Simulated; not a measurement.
# RuSb, LDA +U: a self-consistent calculation at fixed positions

Program: an electronic-structure code (development build), plane waves with its own PAW datasets. The cell is a known structure type with other elements put in, at an estimated volume. It was generated, and needn't be a real material.

## Input

Lengths are in Å, energies in eV and positions fractional. Keys for the starting density, mixing and convergence are left out.

```yaml
crystal:
  lattice:
    - [0.0, 2.81889111, 2.81889111]
    - [2.81889111, 0.0, 2.81889111]
    - [2.81889111, 2.81889111, 0.0]
  atoms:
    - { symbol: Ru, position: [0.0, 0.0, 0.0], spin: 5.0 }
    - { symbol: Sb, position: [0.5, 0.5, 0.5] }
kpoints:
  mp_grid: { grid: [6, 6, 6], shift: [0.0, 0.0, 0.0] }
magnetization:
  spin_polarized: true
scf:
  occupations: { method: fermi_dirac }
hamiltonian:
  pseudopotentials: { kind: paw }
  xc: lda
  hubbard:
    projectors: all-electron-ortho-atomic
    sites: [{ species: Ru, l: d, u_eff: 1.53 }]
basis:
  ecutwfc: 420
```

## Result

- Free energy: -12091.4169 eV per cell, -6045.7085 eV per atom (its zero depends on the PAW datasets)
- Energy extrapolated to zero smearing: -12091.3834 eV per cell
- Valence electrons: 31
- k-points at the start of the run: 16
- Spin: collinear, with every site's spin moment under 0.01 μB

Electrons near each atom are the smooth valence density's integral over a sphere (radii in Å: Ru 1.40, Sb 1.40). The spheres may overlap, only waves up to 11 Å⁻¹ are summed, and the values aren't ionic charges.

| Atom | Electrons |
|---|---|
| Ru 1 | 14.99 |
| Sb 2 | 13.07 |

Eigenvalues of the Hubbard occupation matrices (spin up; spin down):

- Ru 1 4d: 0.61 0.61 0.87 0.87 0.87; 0.61 0.61 0.86 0.86 0.86

Long-wave Fourier components of the smooth valence density, as its integral over the cell times exp(-iG·r), in electrons:

| h k l | d, Å | Re | Im |
|---|---|---|---|
| 0 0 1 | 3.255 | 0.97 | 0.00 |
| 0 1 0 | 3.255 | 0.97 | 0.00 |
| 1 0 0 | 3.255 | 0.97 | 0.00 |
| 1 1 1 | 3.255 | 0.97 | 0.00 |
| 0 1 1 | 2.819 | 17.4 | 0.00 |
| 1 0 1 | 2.819 | 17.4 | 0.00 |
| 1 1 0 | 2.819 | 17.4 | 0.00 |
| 0 1 -1 | 1.993 | 11.6 | 0.00 |
| 1 0 -1 | 1.993 | 11.6 | 0.00 |
| 1 1 2 | 1.993 | 11.6 | 0.00 |
| 1 2 1 | 1.993 | 11.6 | 0.00 |
| 1 -1 0 | 1.993 | 11.6 | 0.00 |
| 2 1 1 | 1.993 | 11.6 | 0.00 |
| 0 1 2 | 1.700 | -0.50 | 0.00 |

This state isn't known to be the ground state.
